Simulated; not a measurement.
# Tm4Ni4B8, PBE: a self-consistent calculation at fixed positions

Program: an electronic-structure code (development build), plane waves with its own PAW datasets. The cell is a known structure type with other elements put in, then strained and with its atoms displaced. It was generated, and needn't be a real material.

## Input

Lengths are in Å, energies in eV and positions fractional. Keys for the starting density, mixing and convergence are left out.

```yaml
crystal:
  lattice:
    - [5.690334, 0.126836, -0.012201]
    - [0.114172, 5.205435, -0.02736]
    - [-0.013199, -0.03288, 6.227004]
  atoms:
    - { symbol: Tm, position: [0.018811, 0.251327, 0.167603] }
    - { symbol: Tm, position: [0.492737, 0.759414, 0.661402] }
    - { symbol: Tm, position: [0.510852, 0.247362, 0.337582] }
    - { symbol: Tm, position: [0.98695, 0.7443, 0.835595] }
    - { symbol: Ni, position: [0.179751, 0.24214, 0.678001] }
    - { symbol: Ni, position: [0.323641, 0.75323, 0.181189] }
    - { symbol: Ni, position: [0.6822, 0.255432, 0.816972] }
    - { symbol: Ni, position: [0.822181, 0.755358, 0.32304] }
    - { symbol: B, position: [0.362863, 0.086195, 0.972415] }
    - { symbol: B, position: [0.130331, 0.910731, 0.468661] }
    - { symbol: B, position: [0.857667, 0.406305, 0.538136] }
    - { symbol: B, position: [0.635983, 0.58327, 0.033288] }
    - { symbol: B, position: [0.648298, 0.919655, 0.034382] }
    - { symbol: B, position: [0.868842, 0.090249, 0.532637] }
    - { symbol: B, position: [0.153627, 0.583564, 0.467301] }
    - { symbol: B, position: [0.363862, 0.417253, 0.963897] }
kpoints:
  mp_grid: { grid: [3, 4, 3], shift: [0.5, 0.5, 0.5] }
magnetization:
  spin_polarized: false
scf:
  occupations: { method: fermi_dirac }
  lower_state_search: "off"
hamiltonian:
  pseudopotentials: { kind: paw }
  xc: pbe
basis:
  ecutwfc: 420
```

## Result

- Free energy: -76257.7126 eV per cell, -4766.1070 eV per atom (its zero depends on the PAW datasets)
- Energy extrapolated to zero smearing: -76257.0122 eV per cell
- Valence electrons: 188
- k-points at the start of the run: 18
- Spin: not polarised

Electrons near each atom are the smooth valence density's integral over a sphere (radii in Å: Tm 1.40, Ni 1.38, B 1.15). The spheres may overlap, only waves up to 11 Å⁻¹ are summed, and the values aren't ionic charges.

| Atom | Electrons |
|---|---|
| Tm 1 | 21.16 |
| Tm 2 | 21.15 |
| Tm 3 | 21.17 |
| Tm 4 | 21.16 |
| Ni 5 | 17.98 |
| Ni 6 | 17.96 |
| Ni 7 | 17.98 |
| Ni 8 | 17.94 |
| B 9 | 3.12 |
| B 10 | 3.20 |
| B 11 | 3.12 |
| B 12 | 3.06 |
| B 13 | 3.09 |
| B 14 | 3.26 |
| B 15 | 3.05 |
| B 16 | 3.08 |

Long-wave Fourier components of the smooth valence density, as its integral over the cell times exp(-iG·r), in electrons:

| h k l | d, Å | Re | Im |
|---|---|---|---|
| 0 0 1 | 6.227 | -1.79 | -0.11 |
| 1 0 0 | 5.686 | -0.05 | -0.09 |
| 0 1 0 | 5.201 | 1.74 | -0.24 |
| 1 0 -1 | 4.207 | 18.2 | -0.74 |
| 1 0 1 | 4.191 | 14.5 | -0.14 |
| 0 1 -1 | 4.013 | 3.89 | 0.80 |
| 0 1 1 | 3.972 | -7.33 | -0.11 |
| 1 1 0 | 3.925 | -2.44 | -1.11 |
| 1 -1 0 | 3.756 | 0.17 | -0.49 |
| 1 1 -1 | 3.336 | 13.1 | 0.14 |
| 1 1 1 | 3.305 | 14.9 | -0.20 |
| 1 -1 1 | 3.223 | -12.5 | -1.47 |
| 1 -1 -1 | 3.209 | -15.8 | 0.58 |
| 0 0 2 | 3.113 | -54.7 | -0.06 |

This state isn't known to be the ground state.
